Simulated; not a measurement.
# AgPd5Er2B2, a composed functional: a self-consistent calculation at fixed positions

Program: an electronic-structure code (development build), plane waves with its own PAW datasets. The cell is a crystal's, with a point defect. It was generated, and needn't be a real material.

## Input

Lengths are in Å, energies in eV and positions fractional. Keys for the starting density, mixing and convergence are left out.

```yaml
crystal:
  lattice:
    - [8.284414, -0.008746, -0.03759]
    - [-0.004373, 4.139447, 0.000776]
    - [-0.018795, 0.000776, 4.134412]
  atoms:
    - { symbol: Ag, position: [0.999911, 0.488366, 0.51769] }
    - { symbol: Pd, position: [0.508245, 0.478391, 0.498329] }
    - { symbol: Pd, position: [0.247295, 0.007699, 0.556542] }
    - { symbol: Pd, position: [0.746243, 0.950796, 0.509702] }
    - { symbol: Pd, position: [0.259088, 0.512515, 0.982357] }
    - { symbol: Pd, position: [0.755486, 0.514157, 0.965414] }
    - { symbol: Er, position: [0.987708, 0.949551, 0.990539] }
    - { symbol: Er, position: [0.513214, 0.009311, 0.069697] }
    - { symbol: B, position: [0.236166, 0.4891, 0.497256] }
    - { symbol: B, position: [0.774445, 0.449174, 0.525765] }
kpoints:
  mp_grid: { grid: [2, 4, 4], shift: [0.0, 0.0, 0.5] }
magnetization:
  spin_polarized: false
scf:
  occupations: { method: fermi_dirac }
  lower_state_search: "off"
hamiltonian:
  pseudopotentials: { kind: paw }
  xc:
    exchange: { pbe: { weight: 1.0, kappa: 1.174, mu: 0.2732 } }
    correlation: pbesol
basis:
  ecutwfc: 420
```

## Result

- Free energy: -67463.6250 eV per cell, -6746.3625 eV per atom (its zero depends on the PAW datasets)
- Energy extrapolated to zero smearing: -67463.0062 eV per cell
- Valence electrons: 159
- k-points at the start of the run: 16
- Spin: not polarised

Electrons near each atom are the smooth valence density's integral over a sphere (radii in Å: Ag 1.40, Pd 1.40, Er 1.40, B 1.15). The spheres may overlap, only waves up to 11 Å⁻¹ are summed, and the values aren't ionic charges.

| Atom | Electrons |
|---|---|
| Ag 1 | 18.83 |
| Pd 2 | 17.58 |
| Pd 3 | 17.67 |
| Pd 4 | 17.80 |
| Pd 5 | 17.68 |
| Pd 6 | 17.88 |
| Er 7 | 20.25 |
| Er 8 | 20.23 |
| B 9 | 3.47 |
| B 10 | 3.79 |

Long-wave Fourier components of the smooth valence density, as its integral over the cell times exp(-iG·r), in electrons:

| h k l | d, Å | Re | Im |
|---|---|---|---|
| 1 0 0 | 8.284 | 1.14 | 4.16 |
| 2 0 0 | 4.142 | 2.82 | 0.06 |
| 0 1 0 | 4.139 | 0.06 | 6.59 |
| 0 0 1 | 4.134 | 0.19 | 5.96 |
| 1 0 -1 | 3.713 | -2.57 | -9.02 |
| 1 -1 0 | 3.706 | 2.66 | -5.28 |
| 1 1 0 | 3.700 | -6.65 | 7.96 |
| 1 0 1 | 3.686 | 2.65 | 10.6 |
| 2 0 -1 | 2.939 | 6.92 | 16.6 |
| 2 -1 0 | 2.931 | 7.76 | 0.90 |
| 0 1 1 | 2.926 | 7.88 | -0.16 |
| 2 1 0 | 2.925 | 5.93 | -5.44 |
| 0 1 -1 | 2.925 | 9.52 | 11.4 |
| 2 0 1 | 2.913 | 4.13 | -8.46 |

This state isn't known to be the ground state.
